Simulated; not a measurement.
# Y, B3LYP5: a self-consistent calculation at fixed positions

Program: an electronic-structure code (development build), plane waves with its own PAW datasets. The system is an isolated atom, molecule or cluster in a periodic box.

## Input

Lengths are in Å, energies in eV and positions fractional. Keys for the starting density, mixing and convergence are left out.

```yaml
crystal:
  lattice:
    - [9.067988, 0.0, 0.0]
    - [0.0, 8.412556, 0.0]
    - [0.0, 0.0, 8.297246]
  atoms:
    - { symbol: "Y", position: [0.5, 0.5, 0.5], spin: 1.0 }
kpoints:
  mp_grid: { grid: [1, 1, 1], shift: [0, 0, 0] }
magnetization:
  spin_polarized: true
scf:
  occupations: { method: fermi_dirac }
hamiltonian:
  pseudopotentials: { kind: paw }
  xc: b3lyp5
basis:
  ecutwfc: 420
```

## Result

- Free energy: -3852.8867 eV per cell, -3852.8867 eV per atom (its zero depends on the PAW datasets)
- Energy extrapolated to zero smearing: -3852.8866 eV per cell
- Valence electrons: 11
- k-points at the start of the run: 1
- Spin: collinear
- Total spin moment of the cell: about 1.0 μB

Electrons near each atom are the smooth valence density's integral over a sphere (radii in Å: Y 1.40). The spheres may overlap, only waves up to 11 Å⁻¹ are summed, and the values aren't ionic charges. The spin moments are the program's own, from other spheres that don't overlap.

| Atom | Electrons | Spin moment, μB |
|---|---|---|
| Y 1 | 8.69 | 0.99 |

Long-wave Fourier components of the smooth valence density, as its integral over the cell times exp(-iG·r), in electrons:

| h k l | d, Å | Re | Im |
|---|---|---|---|
| 1 0 0 | 9.068 | -9.78 | 0.00 |
| 0 1 0 | 8.413 | -9.55 | 0.00 |
| 0 0 1 | 8.297 | -9.51 | 0.00 |
| 1 1 0 | 6.167 | 8.65 | 0.00 |
| 1 -1 0 | 6.167 | 8.65 | 0.00 |
| 1 0 1 | 6.121 | 8.62 | 0.00 |
| 1 0 -1 | 6.121 | 8.62 | 0.00 |
| 0 1 1 | 5.907 | 8.41 | 0.00 |
| 0 1 -1 | 5.907 | 8.41 | 0.00 |
| 1 1 1 | 4.950 | -7.73 | 0.00 |
| 1 1 -1 | 4.950 | -7.73 | 0.00 |
| 1 -1 1 | 4.950 | -7.73 | 0.00 |
| 1 -1 -1 | 4.950 | -7.73 | 0.00 |
| 2 0 0 | 4.534 | 7.52 | 0.00 |

This state isn't known to be the ground state.
